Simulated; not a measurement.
# Se2Pd2O6Ir2As4, PBE: a self-consistent calculation at fixed positions

Program: an electronic-structure code (development build), plane waves with its own PAW datasets. The cell is a stack of two films. It was generated, and needn't be a real material.

## Input

Lengths are in Å, energies in eV and positions fractional. Keys for the starting density, mixing and convergence are left out.

```yaml
crystal:
  lattice:
    - [6.419888, -0.330823, 0.090765]
    - [-0.322773, 6.206609, 0.047838]
    - [0.101349, 0.054748, 6.976398]
  atoms:
    - { symbol: Se, position: [0.2376, 0.120014, 0.239102] }
    - { symbol: Se, position: [0.708019, 0.504533, 0.162158] }
    - { symbol: Pd, position: [0.982901, 0.758054, 0.472058] }
    - { symbol: Pd, position: [0.487887, 0.791065, 0.469481] }
    - { symbol: O, position: [0.013264, 0.094415, 0.098579] }
    - { symbol: O, position: [0.486555, 0.499479, 0.311252] }
    - { symbol: O, position: [0.920658, 0.517863, 0.318195] }
    - { symbol: O, position: [0.427065, 0.090235, 0.089443] }
    - { symbol: O, position: [0.196608, 0.827443, 0.289048] }
    - { symbol: O, position: [0.724234, 0.777511, 0.110394] }
    - { symbol: Ir, position: [0.546533, 0.723226, 0.780518] }
    - { symbol: Ir, position: [0.080104, 0.213081, 0.799681] }
    - { symbol: As, position: [0.938259, 0.584315, 0.856116] }
    - { symbol: As, position: [0.171417, 0.832569, 0.727798] }
    - { symbol: As, position: [0.674793, 0.050996, 0.855973] }
    - { symbol: As, position: [0.414818, 0.356953, 0.714722] }
kpoints:
  mp_grid: { grid: [3, 3, 3], shift: [0.5, 0.0, 0.5] }
magnetization:
  spin_polarized: false
scf:
  occupations: { method: fermi_dirac }
  lower_state_search: "off"
hamiltonian:
  pseudopotentials: { kind: paw }
  xc: pbe
basis:
  ecutwfc: 420
```

## Result

- Free energy: -71566.1603 eV per cell, -4472.8850 eV per atom (its zero depends on the PAW datasets)
- Energy extrapolated to zero smearing: -71565.9930 eV per cell
- Valence electrons: 198
- k-points at the start of the run: 14
- Spin: not polarised

Electrons near each atom are the smooth valence density's integral over a sphere (radii in Å: Se 1.40, Pd 1.40, O 0.95, Ir 1.40, As 1.40). The spheres may overlap, only waves up to 11 Å⁻¹ are summed, and the values aren't ionic charges.

| Atom | Electrons |
|---|---|
| Se 1 | 16.58 |
| Se 2 | 16.53 |
| Pd 3 | 17.92 |
| Pd 4 | 17.39 |
| O 5 | 5.63 |
| O 6 | 5.67 |
| O 7 | 5.74 |
| O 8 | 5.81 |
| O 9 | 5.70 |
| O 10 | 5.66 |
| Ir 11 | 16.33 |
| Ir 12 | 15.90 |
| As 13 | 14.21 |
| As 14 | 14.57 |
| As 15 | 14.09 |
| As 16 | 14.17 |

Long-wave Fourier components of the smooth valence density, as its integral over the cell times exp(-iG·r), in electrons:

| h k l | d, Å | Re | Im |
|---|---|---|---|
| 0 0 1 | 6.973 | 3.82 | 19.0 |
| 1 0 0 | 6.392 | -1.86 | -5.03 |
| 0 1 0 | 6.181 | 3.14 | 31.0 |
| 1 0 1 | 4.784 | 7.63 | 18.4 |
| 1 -1 0 | 4.693 | 18.8 | -22.8 |
| 0 1 1 | 4.667 | 1.13 | -27.8 |
| 1 0 -1 | 4.643 | 0.16 | 18.9 |
| 0 1 -1 | 4.585 | 4.85 | -33.0 |
| 1 1 0 | 4.230 | -14.2 | -26.8 |
| 1 -1 1 | 3.909 | -25.4 | -5.88 |
| 1 -1 -1 | 3.878 | 31.2 | 9.37 |
| 1 1 1 | 3.669 | -33.8 | -6.24 |
| 1 1 -1 | 3.566 | 8.05 | -10.3 |
| 0 0 2 | 3.487 | -44.3 | 16.9 |

This state isn't known to be the ground state.
